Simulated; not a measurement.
# SO4Cu, HSE06: a self-consistent calculation at fixed positions

Program: an electronic-structure code (development build), plane waves with its own PAW datasets. The cell is a known structure type with other elements put in, at an estimated volume. It was generated, and needn't be a real material.

## Input

Lengths are in Å, energies in eV and positions fractional. Keys for the starting density, mixing and convergence are left out.

```yaml
crystal:
  lattice:
    - [0.0, 3.52726, 3.52726]
    - [3.52726, 0.0, 3.52726]
    - [3.52726, 3.52726, 0.0]
  atoms:
    - { symbol: S, position: [0.0, 0.0, 0.0] }
    - { symbol: O, position: [0.88, 0.88, 0.88] }
    - { symbol: O, position: [0.88, 0.88, 0.36] }
    - { symbol: O, position: [0.36, 0.88, 0.88] }
    - { symbol: O, position: [0.88, 0.36, 0.88] }
    - { symbol: Cu, position: [0.75, 0.75, 0.75], spin: 1.0 }
kpoints:
  mp_grid: { grid: [5, 5, 5], shift: [0, 0, 0] }
magnetization:
  spin_polarized: true
scf:
  occupations: { method: fermi_dirac }
hamiltonian:
  pseudopotentials: { kind: paw }
  xc: hse06
basis:
  ecutwfc: 420
```

## Result

- Free energy: -9786.3140 eV per cell, -1631.0523 eV per atom (its zero depends on the PAW datasets)
- Energy extrapolated to zero smearing: -9786.3140 eV per cell
- Valence electrons: 49
- k-points at the start of the run: 10
- Spin: collinear
- Total spin moment of the cell: about 1.0 μB

Electrons near each atom are the smooth valence density's integral over a sphere (radii in Å: S 1.32, O 0.95, Cu 1.40). The spheres may overlap, only waves up to 11 Å⁻¹ are summed, and the values aren't ionic charges. The spin moments are the program's own, from other spheres that don't overlap.

| Atom | Electrons | Spin moment, μB |
|---|---|---|
| S 1 | 10.41 | 0.01 |
| O 2 | 6.25 | 0.04 |
| O 3 | 6.25 | 0.04 |
| O 4 | 6.25 | 0.04 |
| O 5 | 6.25 | 0.04 |
| Cu 6 | 23.02 | 0.71 |

Long-wave Fourier components of the smooth valence density, as its integral over the cell times exp(-iG·r), in electrons:

| h k l | d, Å | Re | Im |
|---|---|---|---|
| 0 0 1 | 4.073 | 11.4 | 22.7 |
| 0 1 0 | 4.073 | 11.4 | 22.7 |
| 1 0 0 | 4.073 | 11.4 | 22.7 |
| 1 1 1 | 4.073 | 11.4 | -22.7 |
| 0 1 1 | 3.527 | -11.2 | 0.00 |
| 1 0 1 | 3.527 | -11.3 | 0.00 |
| 1 1 0 | 3.527 | -11.3 | 0.00 |
| 0 1 -1 | 2.494 | 14.7 | 0.00 |
| 1 0 -1 | 2.494 | 14.6 | 0.00 |
| 1 1 2 | 2.494 | 14.6 | 0.00 |
| 1 2 1 | 2.494 | 14.6 | 0.00 |
| 1 -1 0 | 2.494 | 14.6 | 0.00 |
| 2 1 1 | 2.494 | 14.7 | 0.00 |
| 0 1 2 | 2.127 | -3.58 | -6.96 |

This state isn't known to be the ground state.
